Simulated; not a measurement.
# Rb2MoCl6Li, BLYP: a self-consistent calculation at fixed positions

Program: an electronic-structure code (development build), plane waves with its own PAW datasets. The cell is a known structure type with other elements put in, then strained and with its atoms displaced. It was generated, and needn't be a real material.

## Input

Lengths are in Å, energies in eV and positions fractional. Keys for the starting density, mixing and convergence are left out.

```yaml
crystal:
  lattice:
    - [-0.308319, 4.98447, 4.747142]
    - [4.870884, -0.261406, 4.700229]
    - [4.939452, 5.006125, -0.329975]
  atoms:
    - { symbol: Rb, position: [0.767541, 0.764938, 0.710452] }
    - { symbol: Rb, position: [0.269696, 0.253675, 0.226814] }
    - { symbol: Mo, position: [0.474201, 0.495402, 0.513254] }
    - { symbol: Cl, position: [0.299615, 0.747345, 0.72794] }
    - { symbol: Cl, position: [0.732258, 0.265033, 0.761478] }
    - { symbol: Cl, position: [0.76423, 0.224077, 0.264324] }
    - { symbol: Cl, position: [0.283443, 0.720444, 0.28389] }
    - { symbol: Cl, position: [0.784883, 0.750554, 0.241758] }
    - { symbol: Cl, position: [0.314359, 0.21539, 0.736371] }
    - { symbol: Li, position: [0.998816, 0.025802, 0.978927] }
kpoints:
  mp_grid: { grid: [3, 3, 3], shift: [0.0, 0.0, 0.5] }
magnetization:
  spin_polarized: false
scf:
  occupations: { method: fermi_dirac }
  lower_state_search: "off"
hamiltonian:
  pseudopotentials: { kind: paw }
  xc: blyp
basis:
  ecutwfc: 420
```

## Result

- Free energy: -18254.3708 eV per cell, -1825.4371 eV per atom (its zero depends on the PAW datasets)
- Energy extrapolated to zero smearing: -18254.1931 eV per cell
- Valence electrons: 77
- k-points at the start of the run: 14
- Spin: not polarised

Electrons near each atom are the smooth valence density's integral over a sphere (radii in Å: Rb 1.40, Mo 1.40, Cl 1.28, Li 1.40). The spheres may overlap, only waves up to 11 Å⁻¹ are summed, and the values aren't ionic charges.

| Atom | Electrons |
|---|---|
| Rb 1 | 7.45 |
| Rb 2 | 7.44 |
| Mo 3 | 12.78 |
| Cl 4 | 6.29 |
| Cl 5 | 6.26 |
| Cl 6 | 6.24 |
| Cl 7 | 6.39 |
| Cl 8 | 6.23 |
| Cl 9 | 6.39 |
| Li 10 | 2.65 |

Long-wave Fourier components of the smooth valence density, as its integral over the cell times exp(-iG·r), in electrons:

| h k l | d, Å | Re | Im |
|---|---|---|---|
| 0 0 1 | 5.963 | -12.3 | 1.15 |
| 1 0 0 | 5.919 | -13.3 | -0.89 |
| 0 1 0 | 5.839 | -8.22 | -0.63 |
| 1 1 1 | 5.450 | -8.38 | -1.09 |
| 1 0 1 | 5.115 | 11.4 | -2.40 |
| 0 1 1 | 5.044 | 11.1 | -2.91 |
| 1 1 0 | 4.872 | 11.1 | 5.00 |
| 1 -1 0 | 3.685 | 12.2 | 0.87 |
| 1 0 -1 | 3.649 | 12.6 | 4.93 |
| 0 1 -1 | 3.637 | 12.1 | -3.54 |
| 1 1 2 | 3.504 | 12.2 | 4.99 |
| 2 1 1 | 3.428 | 12.3 | 4.35 |
| 1 2 1 | 3.376 | 11.7 | -0.12 |
| 1 -1 1 | 3.140 | -2.57 | -1.25 |

This state isn't known to be the ground state.
